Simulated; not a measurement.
# Rb4S5Si2, r2SCAN: a self-consistent calculation at fixed positions

Program: an electronic-structure code (development build), plane waves with its own PAW datasets. The cell is a crystal's, with a point defect. It was generated, and needn't be a real material.

## Input

Lengths are in Å, energies in eV and positions fractional. Keys for the starting density, mixing and convergence are left out.

```yaml
crystal:
  lattice:
    - [-0.029872, 6.983225, 0.003752]
    - [6.723368, -3.5204, 0.006911]
    - [-1.169625, 3.492264, -7.925093]
  atoms:
    - { symbol: Rb, position: [0.577208, 0.774829, 0.627306] }
    - { symbol: Rb, position: [0.443922, 0.196675, 0.331547] }
    - { symbol: Rb, position: [0.811322, 0.414552, 0.817178] }
    - { symbol: Rb, position: [0.186938, 0.570738, 0.194657] }
    - { symbol: S, position: [0.099315, 0.821868, 0.603972] }
    - { symbol: S, position: [0.896321, 0.182379, 0.395118] }
    - { symbol: S, position: [0.727145, 0.642703, 0.211222] }
    - { symbol: S, position: [0.24028, 0.009575, 0.012157] }
    - { symbol: S, position: [0.77013, 0.994011, 0.994059] }
    - { symbol: Si, position: [0.107999, 0.047623, 0.82812] }
    - { symbol: Si, position: [0.888, 0.946096, 0.178572] }
kpoints:
  mp_grid: { grid: [3, 3, 3], shift: [0.0, 0.5, 0.0] }
magnetization:
  spin_polarized: false
scf:
  occupations: { method: fermi_dirac }
  lower_state_search: "off"
hamiltonian:
  pseudopotentials: { kind: paw }
  xc: r2scan
basis:
  ecutwfc: 500
```

## Result

- Free energy: -18931.4030 eV per cell, -1721.0366 eV per atom (its zero depends on the PAW datasets)
- Energy extrapolated to zero smearing: -18931.4028 eV per cell
- Valence electrons: 74
- k-points at the start of the run: 14
- Spin: not polarised

Electrons near each atom are the smooth valence density's integral over a sphere (radii in Å: Rb 1.40, S 1.32, Si 1.40). The spheres may overlap, only waves up to 11 Å⁻¹ are summed, and the values aren't ionic charges.

| Atom | Electrons |
|---|---|
| Rb 1 | 7.45 |
| Rb 2 | 7.46 |
| Rb 3 | 7.45 |
| Rb 4 | 7.45 |
| S 5 | 5.37 |
| S 6 | 5.36 |
| S 7 | 5.45 |
| S 8 | 5.46 |
| S 9 | 5.51 |
| Si 10 | 3.59 |
| Si 11 | 3.85 |

Long-wave Fourier components of the smooth valence density, as its integral over the cell times exp(-iG·r), in electrons:

| h k l | d, Å | Re | Im |
|---|---|---|---|
| 0 0 1 | 7.925 | 2.93 | -6.95 |
| 0 1 0 | 6.637 | 7.85 | 3.66 |
| 1 -1 1 | 5.912 | 2.95 | -4.56 |
| 1 0 0 | 5.878 | 5.19 | 5.76 |
| 1 -1 0 | 5.649 | 0.52 | -2.65 |
| 1 0 1 | 5.612 | 0.42 | 2.28 |
| 0 1 -1 | 5.497 | 6.05 | -3.38 |
| 0 1 1 | 4.759 | -3.33 | 0.88 |
| 1 -1 2 | 4.162 | 8.39 | -0.17 |
| 1 0 -1 | 4.153 | 9.24 | -1.34 |
| 0 0 2 | 3.963 | -6.83 | -2.18 |
| 1 -1 -1 | 3.895 | -1.30 | 0.39 |
| 1 0 2 | 3.881 | -3.58 | -0.90 |
| 1 -2 1 | 3.756 | 1.88 | 3.94 |

This state isn't known to be the ground state.
